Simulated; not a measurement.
# Ni2Ga4Nd2, PBE: a self-consistent calculation at fixed positions

Program: an electronic-structure code (development build), plane waves with its own PAW datasets. The cell matches entry 1523732 of the Crystallography Open Database, at 1.003 times its volume per atom.

## Input

Lengths are in Å, energies in eV and positions fractional. Keys for the starting density, mixing and convergence are left out.

```yaml
crystal:
  lattice:
    - [4.196408, 0.0, 0.0]
    - [2.098204, -8.791235, 0.0]
    - [0.0, 0.0, -4.137346]
  atoms:
    - { symbol: Ni, position: [0.416, 0.168, 0.5] }
    - { symbol: Ni, position: [0.584, 0.832, 0.5] }
    - { symbol: Ga, position: [0.0, 0.0, 0.5] }
    - { symbol: Nd, position: [0.136, 0.728, 0.0] }
    - { symbol: Nd, position: [0.864, 0.272, 0.0] }
    - { symbol: Ga, position: [0.288, 0.424, 0.5] }
    - { symbol: Ga, position: [0.712, 0.576, 0.5] }
    - { symbol: Ga, position: [0.5, 0.0, 0.0] }
kpoints:
  mp_grid: { grid: [5, 2, 4], shift: [0.0, 0.0, 0.0] }
magnetization:
  spin_polarized: false
scf:
  occupations: { method: methfessel_paxton, width: 0.0114 }
  lower_state_search: "off"
hamiltonian:
  pseudopotentials: { kind: paw }
  xc: pbe
basis:
  ecutwfc: 420
```

## Result

- Free energy: -41474.0987 eV per cell, -5184.2623 eV per atom (its zero depends on the PAW datasets)
- Energy extrapolated to zero smearing: -41474.0986 eV per cell
- Valence electrons: 116
- k-points at the start of the run: 18
- Spin: not polarised

Electrons near each atom are the smooth valence density's integral over a sphere (radii in Å: Ni 1.38, Ga 1.40, Nd 1.40). The spheres may overlap, only waves up to 11 Å⁻¹ are summed, and the values aren't ionic charges.

| Atom | Electrons |
|---|---|
| Ni 1 | 17.81 |
| Ni 2 | 17.81 |
| Ga 3 | 12.23 |
| Nd 4 | 11.55 |
| Nd 5 | 11.55 |
| Ga 6 | 12.31 |
| Ga 7 | 12.31 |
| Ga 8 | 12.25 |

Long-wave Fourier components of the smooth valence density, as its integral over the cell times exp(-iG·r), in electrons:

| h k l | d, Å | Re | Im |
|---|---|---|---|
| 0 1 0 | 8.791 | 16.4 | 0.00 |
| 0 2 0 | 4.396 | -0.46 | 0.00 |
| 0 0 1 | 4.137 | -33.9 | 0.00 |
| 1 0 0 | 4.082 | -19.8 | 0.00 |
| 1 1 0 | 4.082 | -19.8 | 0.00 |
| 0 1 1 | 3.744 | 1.02 | 0.00 |
| 0 1 -1 | 3.744 | 1.02 | 0.00 |
| 1 2 0 | 3.412 | 0.58 | 0.00 |
| 1 -1 0 | 3.412 | 0.58 | 0.00 |
| 0 2 1 | 3.013 | -8.97 | 0.00 |
| 0 2 -1 | 3.013 | -8.97 | 0.00 |
| 0 3 0 | 2.930 | -6.56 | 0.00 |
| 1 0 1 | 2.906 | 17.7 | 0.00 |
| 1 0 -1 | 2.906 | 17.7 | 0.00 |

This state isn't known to be the ground state.
